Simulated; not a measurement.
# Ca4Si4Mg4, PBE: a self-consistent calculation at fixed positions

Program: an electronic-structure code (development build), plane waves with its own PAW datasets. The cell is a slab in vacuum. It was generated, and needn't be a real material.

## Input

Lengths are in Å, energies in eV and positions fractional. Keys for the starting density, mixing and convergence are left out.

```yaml
crystal:
  lattice:
    - [8.395872, 0.0, 0.0]
    - [0.164738, -4.431417, 0.0]
    - [0.0, 0.0, 19.67095]
  atoms:
    - { symbol: Ca, position: [0.63919, 0.302621, 0.161251] }
    - { symbol: Ca, position: [0.131524, 0.80459, 0.36135] }
    - { symbol: Ca, position: [0.763773, 0.312771, 0.345022] }
    - { symbol: Ca, position: [0.304327, 0.739052, 0.150489] }
    - { symbol: Si, position: [0.338374, 0.250523, 0.257219] }
    - { symbol: Si, position: [0.831055, 0.749365, 0.261791] }
    - { symbol: Si, position: [0.09347, 0.253795, 0.079977] }
    - { symbol: Si, position: [0.607607, 0.778348, 0.066757] }
    - { symbol: Mg, position: [0.012107, 0.255436, 0.219091] }
    - { symbol: Mg, position: [0.480343, 0.7363, 0.296262] }
    - { symbol: Mg, position: [0.462041, 0.223596, 0.024107] }
    - { symbol: Mg, position: [0.923093, 0.670841, 0.107407] }
kpoints:
  mp_grid: { grid: [2, 4, 1], shift: [0.5, 0.0, 0.0] }
magnetization:
  spin_polarized: false
scf:
  occupations: { method: fermi_dirac }
  lower_state_search: "off"
hamiltonian:
  pseudopotentials: { kind: paw }
  xc: pbe
basis:
  ecutwfc: 420
```

## Result

- Free energy: -17504.3856 eV per cell, -1458.6988 eV per atom (its zero depends on the PAW datasets)
- Energy extrapolated to zero smearing: -17504.2653 eV per cell
- Valence electrons: 96
- k-points at the start of the run: 4
- Spin: not polarised

Electrons near each atom are the smooth valence density's integral over a sphere (radii in Å: Ca 1.40, Si 1.40, Mg 1.40). The spheres may overlap, only waves up to 11 Å⁻¹ are summed, and the values aren't ionic charges.

| Atom | Electrons |
|---|---|
| Ca 1 | 8.50 |
| Ca 2 | 8.31 |
| Ca 3 | 8.50 |
| Ca 4 | 8.46 |
| Si 5 | 3.16 |
| Si 6 | 3.20 |
| Si 7 | 3.06 |
| Si 8 | 3.21 |
| Mg 9 | 8.95 |
| Mg 10 | 8.98 |
| Mg 11 | 8.86 |
| Mg 12 | 9.02 |

Long-wave Fourier components of the smooth valence density, as its integral over the cell times exp(-iG·r), in electrons:

| h k l | d, Å | Re | Im |
|---|---|---|---|
| 0 0 1 | 19.671 | 22.3 | -70.0 |
| 0 0 2 | 9.835 | -20.5 | -14.9 |
| 1 0 0 | 8.390 | -2.60 | 1.49 |
| 1 0 1 | 7.717 | -5.10 | -2.45 |
| 1 0 -1 | 7.717 | -8.91 | 1.69 |
| 0 0 3 | 6.557 | 7.56 | -8.08 |
| 1 0 2 | 6.383 | -5.31 | -1.33 |
| 1 0 -2 | 6.383 | -5.58 | -1.68 |
| 1 0 3 | 5.166 | -8.48 | -2.73 |
| 1 0 -3 | 5.166 | -10.8 | 3.55 |
| 0 0 4 | 4.918 | -11.2 | -14.1 |
| 0 1 0 | 4.431 | -6.50 | -0.32 |
| 0 1 1 | 4.323 | -0.23 | -0.13 |
| 0 1 -1 | 4.323 | -5.26 | -12.0 |

This state isn't known to be the ground state.
